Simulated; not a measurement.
# Li2Tb2O4, PBE: a self-consistent calculation at fixed positions

Program: an electronic-structure code (development build), plane waves with its own PAW datasets. The cell is a known structure type with other elements put in, at an estimated volume. It was generated, and needn't be a real material.

## Input

Lengths are in Å, energies in eV and positions fractional. Keys for the starting density, mixing and convergence are left out.

```yaml
crystal:
  lattice:
    - [3.17166451, 0.0, 0.0]
    - [-3.17166451, 5.49349036, 0.0]
    - [0.0, -1.83116075, 5.43303356]
  atoms:
    - { symbol: Li, position: [0.5, 0.0, 0.5] }
    - { symbol: Li, position: [0.5, 0.5, 0.5] }
    - { symbol: Tb, position: [0.0, 0.0, 0.0], spin: 6.0 }
    - { symbol: Tb, position: [0.0, 0.5, 0.0], spin: -6.0 }
    - { symbol: O, position: [0.262, 0.262, 0.786] }
    - { symbol: O, position: [0.262, 0.762, 0.786] }
    - { symbol: O, position: [0.738, 0.238, 0.214] }
    - { symbol: O, position: [0.738, 0.738, 0.214] }
kpoints:
  mp_grid: { grid: [7, 4, 4], shift: [0.5, 0.5, 0.5] }
magnetization:
  spin_polarized: true
scf:
  occupations: { method: gaussian, width: 0.2692 }
hamiltonian:
  pseudopotentials: { kind: paw }
  xc: pbe
basis:
  ecutwfc: 420
```

## Result

- Free energy: -22577.2075 eV per cell, -2822.1509 eV per atom (its zero depends on the PAW datasets)
- Energy extrapolated to zero smearing: -22577.1419 eV per cell
- Valence electrons: 68
- k-points at the start of the run: 56
- Spin: collinear
- Total spin moment of the cell: about 0.0 μB

Electrons near each atom are the smooth valence density's integral over a sphere (radii in Å: Li 1.40, Tb 1.40, O 0.95). The spheres may overlap, only waves up to 11 Å⁻¹ are summed, and the values aren't ionic charges. The spin moments are the program's own, from other spheres that don't overlap.

| Atom | Electrons | Spin moment, μB |
|---|---|---|
| Li 1 | 2.61 | 0.00 |
| Li 2 | 2.61 | 0.00 |
| Tb 3 | 17.43 | 5.76 |
| Tb 4 | 17.43 | -5.76 |
| O 5 | 5.76 | -0.01 |
| O 6 | 5.76 | 0.01 |
| O 7 | 5.76 | 0.01 |
| O 8 | 5.76 | -0.01 |

Long-wave Fourier components of the smooth valence density, as its integral over the cell times exp(-iG·r), in electrons:

| h k l | d, Å | Re | Im |
|---|---|---|---|
| 0 0 1 | 5.433 | 31.9 | 0.00 |
| 0 0 2 | 2.716 | 9.63 | 0.00 |
| 0 2 -1 | 2.709 | 16.5 | 0.00 |
| 1 0 0 | 2.709 | 16.5 | 0.00 |
| 1 -2 0 | 2.709 | 16.5 | 0.00 |
| 0 2 0 | 2.603 | 7.77 | 0.00 |
| 1 0 -1 | 2.603 | 7.77 | 0.00 |
| 1 -2 1 | 2.603 | 7.77 | 0.00 |
| 0 2 -2 | 2.278 | 34.9 | 0.00 |
| 1 0 1 | 2.278 | 34.9 | 0.00 |
| 1 -2 -1 | 2.278 | 34.9 | 0.00 |
| 0 2 1 | 2.100 | 8.38 | 0.00 |
| 1 0 -2 | 2.100 | 8.38 | 0.00 |
| 1 -2 2 | 2.100 | 8.38 | 0.00 |

This state isn't known to be the ground state. An open f shell has many self-consistent states, and a run often ends in a higher one.
